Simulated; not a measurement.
# Ag2ErSb, PBE: a self-consistent calculation at fixed positions

Program: an electronic-structure code (development build), plane waves with its own PAW datasets. The cell is a known structure type with other elements put in, then strained and with its atoms displaced. It was generated, and needn't be a real material.

## Input

Lengths are in Å, energies in eV and positions fractional. Keys for the starting density, mixing and convergence are left out.

```yaml
crystal:
  lattice:
    - [0.072482, 3.574157, 3.480975]
    - [3.446911, 0.052315, 3.501142]
    - [3.476823, 3.624236, 0.022404]
  atoms:
    - { symbol: Ag, position: [0.246333, 0.266713, 0.247113] }
    - { symbol: Ag, position: [0.733385, 0.781052, 0.747807] }
    - { symbol: Er, position: [0.007631, 0.01773, 0.9926] }
    - { symbol: Sb, position: [0.472005, 0.527352, 0.512229] }
kpoints:
  mp_grid: { grid: [5, 5, 5], shift: [0.0, 0.5, 0.0] }
magnetization:
  spin_polarized: false
scf:
  occupations: { method: fermi_dirac }
  lower_state_search: "off"
hamiltonian:
  pseudopotentials: { kind: paw }
  xc: pbe
basis:
  ecutwfc: 420
```

## Result

- Free energy: -33752.9888 eV per cell, -8438.2472 eV per atom (its zero depends on the PAW datasets)
- Energy extrapolated to zero smearing: -33752.7164 eV per cell
- Valence electrons: 75
- k-points at the start of the run: 63
- Spin: not polarised

Electrons near each atom are the smooth valence density's integral over a sphere (radii in Å: Ag 1.40, Er 1.40, Sb 1.40). The spheres may overlap, only waves up to 11 Å⁻¹ are summed, and the values aren't ionic charges.

| Atom | Electrons |
|---|---|
| Ag 1 | 18.13 |
| Ag 2 | 18.13 |
| Er 3 | 20.07 |
| Sb 4 | 13.09 |

Long-wave Fourier components of the smooth valence density, as its integral over the cell times exp(-iG·r), in electrons:

| h k l | d, Å | Re | Im |
|---|---|---|---|
| 1 1 1 | 4.088 | 5.90 | -1.12 |
| 0 0 1 | 4.052 | 6.24 | 1.64 |
| 0 1 0 | 4.008 | 7.51 | -0.23 |
| 1 0 0 | 3.976 | 5.06 | -2.79 |
| 1 0 1 | 3.572 | -1.94 | -1.28 |
| 1 1 0 | 3.480 | -2.11 | -0.10 |
| 0 1 1 | 3.424 | -2.07 | 0.26 |
| 1 1 2 | 2.509 | 41.9 | -3.14 |
| 2 1 1 | 2.493 | 41.5 | -1.42 |
| 0 1 -1 | 2.492 | 41.3 | -6.27 |
| 1 2 1 | 2.456 | 40.1 | -9.22 |
| 1 -1 0 | 2.437 | 39.8 | 7.72 |
| 1 0 -1 | 2.426 | 40.3 | 1.63 |
| 2 1 2 | 2.161 | 4.16 | -1.45 |

This state isn't known to be the ground state.
